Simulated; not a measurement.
# Tb3Ge4Cu4, PBE: a self-consistent calculation at fixed positions

Program: an electronic-structure code (development build), plane waves with its own PAW datasets. The cell is strained, with displaced atoms. It was generated, and needn't be a real material.

## Input

Lengths are in Å, energies in eV and positions fractional. Keys for the starting density, mixing and convergence are left out.

```yaml
crystal:
  lattice:
    - [-0.000664, 0.000599, 4.223461]
    - [-0.001455, -6.674686, -0.000948]
    - [7.010395, 3.33857, -2.112359]
  atoms:
    - { symbol: Tb, position: [0.126591, 0.129976, 0.29075] }
    - { symbol: Tb, position: [0.829064, 0.897147, 0.736336] }
    - { symbol: Tb, position: [0.993227, 0.479918, 0.968974] }
    - { symbol: Ge, position: [0.244682, 0.703099, 0.403038] }
    - { symbol: Ge, position: [0.812352, 0.287845, 0.593076] }
    - { symbol: Cu, position: [0.33545, 0.163918, 0.642417] }
    - { symbol: Cu, position: [0.704688, 0.886125, 0.386958] }
    - { symbol: Cu, position: [0.31989, 0.488071, 0.633749] }
    - { symbol: Cu, position: [0.636174, 0.478503, 0.338723] }
    - { symbol: Ge, position: [0.515085, 0.810524, 0.994637] }
    - { symbol: Ge, position: [0.513436, 0.159233, 0.005489] }
kpoints:
  mp_grid: { grid: [5, 3, 3], shift: [0.5, 0.0, 0.5] }
magnetization:
  spin_polarized: false
scf:
  occupations: { method: fermi_dirac }
  lower_state_search: "off"
hamiltonian:
  pseudopotentials: { kind: paw }
  xc: pbe
basis:
  ecutwfc: 420
```

## Result

- Free energy: -73500.5714 eV per cell, -6681.8701 eV per atom (its zero depends on the PAW datasets)
- Energy extrapolated to zero smearing: -73499.3242 eV per cell
- Valence electrons: 189
- k-points at the start of the run: 23
- Spin: not polarised

Electrons near each atom are the smooth valence density's integral over a sphere (radii in Å: Tb 1.40, Ge 1.40, Cu 1.40). The spheres may overlap, only waves up to 11 Å⁻¹ are summed, and the values aren't ionic charges.

| Atom | Electrons |
|---|---|
| Tb 1 | 17.00 |
| Tb 2 | 16.96 |
| Tb 3 | 16.94 |
| Ge 4 | 13.14 |
| Ge 5 | 13.42 |
| Cu 6 | 18.91 |
| Cu 7 | 18.74 |
| Cu 8 | 18.84 |
| Cu 9 | 18.63 |
| Ge 10 | 13.12 |
| Ge 11 | 13.21 |

Long-wave Fourier components of the smooth valence density, as its integral over the cell times exp(-iG·r), in electrons:

| h k l | d, Å | Re | Im |
|---|---|---|---|
| 0 0 1 | 7.009 | -31.0 | 3.94 |
| 0 1 -1 | 6.027 | -7.96 | 4.86 |
| 0 1 0 | 6.025 | 0.26 | -10.5 |
| 1 0 -1 | 4.044 | -4.65 | 2.46 |
| 1 0 0 | 4.044 | -17.5 | 3.32 |
| 0 1 -2 | 3.829 | 22.2 | 2.69 |
| 0 1 1 | 3.827 | 13.2 | 3.59 |
| 1 -1 0 | 3.569 | 11.9 | 14.0 |
| 1 1 -1 | 3.568 | 5.38 | 6.15 |
| 0 0 2 | 3.505 | 7.10 | 7.98 |
| 0 2 -1 | 3.337 | 8.94 | -1.11 |
| 1 -1 -1 | 3.181 | -20.9 | -2.41 |
| 1 1 -2 | 3.181 | -32.1 | -4.27 |
| 1 -1 1 | 3.181 | -33.2 | -8.37 |

This state isn't known to be the ground state.
